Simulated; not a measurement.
# V4Cl4O4, PBEsol +U: a self-consistent calculation at fixed positions

Program: an electronic-structure code (development build), plane waves with its own PAW datasets. The cell is a slab in vacuum. It was generated, and needn't be a real material.

## Input

Lengths are in Å, energies in eV and positions fractional. Keys for the starting density, mixing and convergence are left out.

```yaml
crystal:
  lattice:
    - [3.928898, 0.0, 0.0]
    - [-0.443566, 8.395891, 0.0]
    - [0.0, 0.0, 22.2051557]
  atoms:
    - { symbol: V, position: [0.008582, 0.984136, 0.48636225], spin: 2.0 }
    - { symbol: V, position: [0.974387, 0.840786, 0.61720602], spin: 2.0 }
    - { symbol: V, position: [0.493141, 0.86951, 0.38279398], spin: 2.0 }
    - { symbol: V, position: [0.478869, 0.719133, 0.52497678], spin: 2.0 }
    - { symbol: Cl, position: [0.015506, 0.240492, 0.44798056] }
    - { symbol: Cl, position: [0.006251, 0.104061, 0.57725728] }
    - { symbol: Cl, position: [0.48978, 0.6071, 0.423806] }
    - { symbol: Cl, position: [0.489061, 0.470347, 0.55284212] }
    - { symbol: O, position: [0.022291, 0.933693, 0.39689458] }
    - { symbol: O, position: [0.015676, 0.785346, 0.53292208] }
    - { symbol: O, position: [0.486666, 0.941223, 0.47596091] }
    - { symbol: O, position: [0.494157, 0.798828, 0.61006717] }
kpoints:
  mp_grid: { grid: [5, 2, 1], shift: [0.0, 0.0, 0.0] }
magnetization:
  spin_polarized: true
scf:
  occupations: { method: fermi_dirac }
  lower_state_search: "off"
hamiltonian:
  pseudopotentials: { kind: paw }
  xc: pbesol
  hubbard:
    projectors: all-electron-ortho-atomic
    sites: [{ species: V, l: d, u_eff: 3.23 }]
efield:
  axis: 3
  dipole_correction: true
basis:
  ecutwfc: 420
```

## Result

- Free energy: -18025.4871 eV per cell, -1502.1239 eV per atom (its zero depends on the PAW datasets)
- Energy extrapolated to zero smearing: -18025.4609 eV per cell
- Valence electrons: 104
- k-points at the start of the run: 6
- Spin: collinear
- Total spin moment of the cell: about 8.0 μB

Electrons near each atom are the smooth valence density's integral over a sphere (radii in Å: V 1.40, Cl 1.28, O 0.95). The spheres may overlap, only waves up to 11 Å⁻¹ are summed, and the values aren't ionic charges. The spin moments are the program's own, from other spheres that don't overlap.

| Atom | Electrons | Spin moment, μB |
|---|---|---|
| V 1 | 12.76 | 1.43 |
| V 2 | 12.35 | 1.64 |
| V 3 | 11.95 | 1.76 |
| V 4 | 12.58 | 1.48 |
| Cl 5 | 6.19 | -0.06 |
| Cl 6 | 6.27 | -0.05 |
| Cl 7 | 6.21 | -0.06 |
| Cl 8 | 6.24 | -0.04 |
| O 9 | 5.62 | -0.16 |
| O 10 | 5.79 | -0.05 |
| O 11 | 5.69 | -0.10 |
| O 12 | 5.68 | -0.10 |

Long-wave Fourier components of the smooth valence density, as its integral over the cell times exp(-iG·r), in electrons:

| h k l | d, Å | Re | Im |
|---|---|---|---|
| 0 0 1 | 22.205 | -91.1 | 1.51 |
| 0 0 2 | 11.103 | 58.7 | -2.52 |
| 0 1 0 | 8.396 | 32.0 | 39.6 |
| 0 1 1 | 7.853 | -30.5 | -35.7 |
| 0 1 -1 | 7.853 | -23.2 | -30.4 |
| 0 0 3 | 7.402 | -21.5 | 2.84 |
| 0 1 2 | 6.697 | 20.4 | 21.5 |
| 0 1 -2 | 6.697 | 7.95 | 12.1 |
| 0 1 3 | 5.552 | -8.19 | -5.59 |
| 0 1 -3 | 5.552 | 6.49 | 6.25 |
| 0 0 4 | 5.551 | -5.21 | -2.71 |
| 0 1 4 | 4.631 | 1.05 | -3.32 |
| 0 1 -4 | 4.631 | -13.9 | -16.3 |
| 0 0 5 | 4.441 | 13.6 | 2.53 |

This state isn't known to be the ground state.
